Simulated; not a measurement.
# LaS, HSE06: a self-consistent calculation at fixed positions

Program: an electronic-structure code (development build), plane waves with its own PAW datasets. The cell is a known structure type with other elements put in, at an estimated volume. It was generated, and needn't be a real material.

## Input

Lengths are in Å, energies in eV and positions fractional. Keys for the starting density, mixing and convergence are left out.

```yaml
crystal:
  lattice:
    - [0.0, 2.973527, 2.973527]
    - [2.973527, 0.0, 2.973527]
    - [2.973527, 2.973527, 0.0]
  atoms:
    - { symbol: La, position: [0.0, 0.0, 0.0] }
    - { symbol: S, position: [0.5, 0.5, 0.5] }
kpoints:
  mp_grid: { grid: [3, 3, 3], shift: [0, 0, 0] }
magnetization:
  spin_polarized: false
scf:
  occupations: { method: gaussian, width: 0.0878 }
hamiltonian:
  pseudopotentials: { kind: paw }
  xc: hse06
basis:
  ecutwfc: 420
```

## Result

The hybrid ran on the mesh above. Its free energy and density were then corrected to a 5×5×5 mesh, by adding the change that a PBE run showed between the two meshes.

- Free energy: -7161.7019 eV per cell, -3580.8510 eV per atom (its zero depends on the PAW datasets)
- Valence electrons: 17
- k-points at the start of the run: 4
- Spin: not polarised

Electrons near each atom are the smooth valence density's integral over a sphere (radii in Å: La 1.40, S 1.32). The spheres may overlap, only waves up to 11 Å⁻¹ are summed, and the values aren't ionic charges.

| Atom | Electrons |
|---|---|
| La 1 | 8.16 |
| S 2 | 5.42 |

Long-wave Fourier components of the smooth valence density, as its integral over the cell times exp(-iG·r), in electrons:

| h k l | d, Å | Re | Im |
|---|---|---|---|
| 0 0 1 | 3.433 | 1.60 | 0.00 |
| 0 1 0 | 3.433 | 1.60 | 0.00 |
| 1 0 0 | 3.433 | 1.60 | 0.00 |
| 1 1 1 | 3.433 | 1.60 | 0.00 |
| 0 1 1 | 2.974 | 6.50 | 0.00 |
| 1 0 1 | 2.974 | 6.50 | 0.00 |
| 1 1 0 | 2.974 | 6.50 | 0.00 |
| 0 1 -1 | 2.103 | 2.67 | 0.00 |
| 1 0 -1 | 2.103 | 2.67 | 0.00 |
| 1 1 2 | 2.103 | 2.67 | 0.00 |
| 1 -1 0 | 2.103 | 2.67 | 0.00 |
| 1 2 1 | 2.103 | 2.67 | 0.00 |
| 2 1 1 | 2.103 | 2.67 | 0.00 |
| 0 1 2 | 1.793 | 0.49 | 0.00 |

This state isn't known to be the ground state.
